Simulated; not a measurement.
# Tb4In2Si4, PBE: a self-consistent calculation at fixed positions

Program: an electronic-structure code (development build), plane waves with its own PAW datasets. The cell is a known structure type with other elements put in, then strained and with its atoms displaced. It was generated, and needn't be a real material.

## Input

Lengths are in Å, energies in eV and positions fractional. Keys for the starting density, mixing and convergence are left out.

```yaml
crystal:
  lattice:
    - [7.417698, -0.007435, 0.004729]
    - [-0.007435, 7.369314, -0.000596]
    - [0.002713, -0.000342, 4.230296]
  atoms:
    - { symbol: Tb, position: [0.170756, 0.67851, 0.516399] }
    - { symbol: Tb, position: [0.321937, 0.190272, 0.49623] }
    - { symbol: Tb, position: [0.822541, 0.32553, 0.501721] }
    - { symbol: Tb, position: [0.678622, 0.825145, 0.497072] }
    - { symbol: In, position: [0.003865, 0.996601, 0.98618] }
    - { symbol: In, position: [0.485614, 0.498912, 0.998294] }
    - { symbol: Si, position: [0.380548, 0.885133, 0.989171] }
    - { symbol: Si, position: [0.119162, 0.372699, 0.01214] }
    - { symbol: Si, position: [0.619944, 0.130908, 0.986504] }
    - { symbol: Si, position: [0.881826, 0.622067, 0.003916] }
kpoints:
  mp_grid: { grid: [3, 3, 4], shift: [0.0, 0.5, 0.0] }
magnetization:
  spin_polarized: false
scf:
  occupations: { method: fermi_dirac }
  lower_state_search: "off"
hamiltonian:
  pseudopotentials: { kind: paw }
  xc: pbe
basis:
  ecutwfc: 420
```

## Result

- Free energy: -53499.9496 eV per cell, -5349.9950 eV per atom (its zero depends on the PAW datasets)
- Energy extrapolated to zero smearing: -53498.2991 eV per cell
- Valence electrons: 118
- k-points at the start of the run: 19
- Spin: not polarised

Electrons near each atom are the smooth valence density's integral over a sphere (radii in Å: Tb 1.40, In 1.40, Si 1.40). The spheres may overlap, only waves up to 11 Å⁻¹ are summed, and the values aren't ionic charges.

| Atom | Electrons |
|---|---|
| Tb 1 | 16.88 |
| Tb 2 | 16.89 |
| Tb 3 | 16.88 |
| Tb 4 | 16.86 |
| In 5 | 11.45 |
| In 6 | 11.46 |
| Si 7 | 3.26 |
| Si 8 | 3.32 |
| Si 9 | 3.28 |
| Si 10 | 3.29 |

Long-wave Fourier components of the smooth valence density, as its integral over the cell times exp(-iG·r), in electrons:

| h k l | d, Å | Re | Im |
|---|---|---|---|
| 1 0 0 | 7.418 | 0.89 | -1.00 |
| 0 1 0 | 7.369 | -1.16 | -0.65 |
| 1 -1 0 | 5.233 | 4.25 | 0.01 |
| 1 1 0 | 5.223 | 2.66 | 2.68 |
| 0 0 1 | 4.230 | -29.8 | 2.10 |
| 2 0 0 | 3.709 | -14.0 | 0.58 |
| 0 2 0 | 3.685 | -15.9 | 2.61 |
| 1 0 1 | 3.677 | 0.38 | -0.04 |
| 1 0 -1 | 3.673 | -1.55 | -2.65 |
| 0 1 -1 | 3.669 | 2.14 | 0.30 |
| 0 1 1 | 3.668 | -0.36 | 0.52 |
| 2 -1 0 | 3.316 | -31.8 | -3.70 |
| 2 1 0 | 3.310 | 32.1 | -1.54 |
| 1 -2 0 | 3.303 | 30.7 | 1.48 |

This state isn't known to be the ground state.
